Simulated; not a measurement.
# Pd2Pb4, PBEsol +U: a self-consistent calculation at fixed positions

Program: an electronic-structure code (development build), plane waves with its own PAW datasets. The cell is a known structure type with other elements put in, at an estimated volume. It was generated, and needn't be a real material.

## Input

Lengths are in Å, energies in eV and positions fractional. Keys for the starting density, mixing and convergence are left out.

```yaml
crystal:
  lattice:
    - [0.0, 5.67540697, 0.0]
    - [6.99933473, -2.83770348, 0.0]
    - [3.03057762, 0.0, -6.46958346]
  atoms:
    - { symbol: Pd, position: [0.818, 0.636, 0.631], spin: 1, spin_axis: [-0.95656, 0.10932, 0.27026] }
    - { symbol: Pd, position: [0.182, 0.364, 0.369], spin: 1, spin_axis: [0.02245, -0.08317, -0.99628] }
    - { symbol: Pb, position: [0.145, 0.29, 0.895] }
    - { symbol: Pb, position: [0.855, 0.71, 0.105] }
    - { symbol: Pb, position: [0.524, 0.048, 0.743] }
    - { symbol: Pb, position: [0.476, 0.952, 0.257] }
kpoints:
  mp_grid: { grid: [4, 3, 3], shift: [0.0, 0.5, 0.5] }
magnetization:
  noncollinear: true
  spin_orbit: false
scf:
  occupations: { method: fermi_dirac, width: 0.1426 }
hamiltonian:
  pseudopotentials: { kind: paw }
  xc: pbesol
  hubbard:
    projectors: all-electron-ortho-atomic
    sites: [{ species: Pd, l: d, u_eff: 3.23 }]
basis:
  ecutwfc: 420
```

## Result

- Free energy: -60825.5860 eV per cell, -10137.5977 eV per atom (its zero depends on the PAW datasets)
- Energy extrapolated to zero smearing: -60825.4667 eV per cell
- Valence electrons: 92
- k-points at the start of the run: 36
- Spin: spinor wavefunctions, with every site's spin moment under 0.01 μB

Electrons near each atom are the smooth valence density's integral over a sphere (radii in Å: Pd 1.40, Pb 1.40). The spheres may overlap, only waves up to 11 Å⁻¹ are summed, and the values aren't ionic charges.

| Atom | Electrons |
|---|---|
| Pd 1 | 16.95 |
| Pd 2 | 16.95 |
| Pb 3 | 11.79 |
| Pb 4 | 11.79 |
| Pb 5 | 11.80 |
| Pb 6 | 11.80 |

Eigenvalues of the Hubbard occupation matrices (spin and orbital together):

- Pd 1 4d: 0.95 0.95 0.96 0.96 0.97 0.97 0.99 0.99 0.99 0.99
- Pd 2 4d: 0.95 0.95 0.96 0.96 0.97 0.97 0.99 0.99 0.99 0.99

Long-wave Fourier components of the smooth valence density, as the integral over the cell of the density times exp(-iG·r), in electrons:

| h k l | d, Å | Re | Im |
|---|---|---|---|
| 0 0 1 | 6.470 | -4.54 | 0.00 |
| 0 1 0 | 6.338 | -4.74 | 0.00 |
| 0 1 1 | 5.966 | 11.7 | 0.00 |
| 1 0 0 | 5.180 | 4.67 | 0.00 |
| 1 -1 0 | 5.180 | 4.67 | 0.00 |
| 1 0 1 | 4.436 | -10.6 | 0.00 |
| 1 -1 -1 | 4.436 | -10.6 | 0.00 |
| 0 1 -1 | 3.794 | 6.79 | 0.00 |
| 1 0 -1 | 3.740 | 13.9 | 0.00 |
| 1 -1 1 | 3.740 | 13.9 | 0.00 |
| 0 1 2 | 3.556 | 19.4 | 0.00 |
| 1 1 1 | 3.538 | 7.47 | 0.00 |
| 1 -2 -1 | 3.538 | 7.47 | 0.00 |
| 0 2 1 | 3.490 | 13.6 | 0.00 |

This state isn't known to be the ground state.
